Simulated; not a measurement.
# Ni8Ti6, PBE: a self-consistent calculation at fixed positions

Program: an electronic-structure code (development build), plane waves with its own PAW datasets. The cell is a crystal's, with a point defect. It was generated, and needn't be a real material.

## Input

Lengths are in Å, energies in eV and positions fractional. Keys for the starting density, mixing and convergence are left out.

```yaml
crystal:
  lattice:
    - [5.696656, 3.14829, 1.598154]
    - [-5.7719, 3.220592, 1.709402]
    - [0.024994, -6.348334, 1.614381]
  atoms:
    - { symbol: Ni, position: [0.029438, 0.012719, 0.999901] }
    - { symbol: Ti, position: [0.748195, 0.472905, 0.915522] }
    - { symbol: Ti, position: [0.837387, 0.719124, 0.43984] }
    - { symbol: Ti, position: [0.455747, 0.895765, 0.723207] }
    - { symbol: Ti, position: [0.281091, 0.574051, 0.129774] }
    - { symbol: Ti, position: [0.111236, 0.261452, 0.567242] }
    - { symbol: Ni, position: [0.589055, 0.180828, 0.312472] }
    - { symbol: Ni, position: [0.466009, 0.458425, 0.458719] }
    - { symbol: Ni, position: [0.336116, 0.196997, 0.941241] }
    - { symbol: Ni, position: [0.931268, 0.363238, 0.226657] }
    - { symbol: Ni, position: [0.203985, 0.888849, 0.342853] }
    - { symbol: Ni, position: [0.665904, 0.783721, 0.04682] }
    - { symbol: Ti, position: [0.109822, 0.707453, 0.826557] }
    - { symbol: Ni, position: [0.716706, 0.016465, 0.575965] }
kpoints:
  mp_grid: { grid: [4, 4, 4], shift: [0.5, 0.5, 0.5] }
magnetization:
  spin_polarized: false
scf:
  occupations: { method: fermi_dirac }
  lower_state_search: "off"
hamiltonian:
  pseudopotentials: { kind: paw }
  xc: pbe
basis:
  ecutwfc: 420
```

## Result

- Free energy: -61717.3444 eV per cell, -4408.3817 eV per atom (its zero depends on the PAW datasets)
- Energy extrapolated to zero smearing: -61717.0738 eV per cell
- Valence electrons: 216
- k-points at the start of the run: 32
- Spin: not polarised

Electrons near each atom are the smooth valence density's integral over a sphere (radii in Å: Ni 1.38, Ti 1.40). The spheres may overlap, only waves up to 11 Å⁻¹ are summed, and the values aren't ionic charges.

| Atom | Electrons |
|---|---|
| Ni 1 | 18.03 |
| Ti 2 | 11.32 |
| Ti 3 | 11.31 |
| Ti 4 | 11.25 |
| Ti 5 | 11.37 |
| Ti 6 | 11.07 |
| Ni 7 | 17.88 |
| Ni 8 | 17.90 |
| Ni 9 | 18.15 |
| Ni 10 | 17.86 |
| Ni 11 | 18.12 |
| Ni 12 | 17.87 |
| Ti 13 | 11.42 |
| Ni 14 | 18.10 |

Long-wave Fourier components of the smooth valence density, as its integral over the cell times exp(-iG·r), in electrons:

| h k l | d, Å | Re | Im |
|---|---|---|---|
| 1 -1 0 | 5.733 | 6.48 | -6.68 |
| 0 1 -1 | 5.588 | 9.53 | -5.44 |
| 1 0 -1 | 5.528 | 11.0 | -5.90 |
| 0 1 0 | 4.443 | 17.8 | -5.19 |
| 1 0 0 | 4.373 | -5.39 | 2.71 |
| 0 0 1 | 4.358 | 3.95 | -23.0 |
| 1 -1 -1 | 3.489 | 20.8 | -19.0 |
| 1 -1 1 | 3.450 | 9.06 | 2.97 |
| 1 1 -1 | 3.438 | -9.73 | -5.82 |
| 1 -2 1 | 3.294 | 14.4 | -9.35 |
| 2 -1 -1 | 3.257 | -2.00 | -7.25 |
| 1 1 -2 | 3.177 | -1.75 | -7.75 |
| 1 -2 0 | 3.017 | 1.46 | -5.31 |
| 0 2 -1 | 2.979 | -23.3 | -20.5 |

This state isn't known to be the ground state.
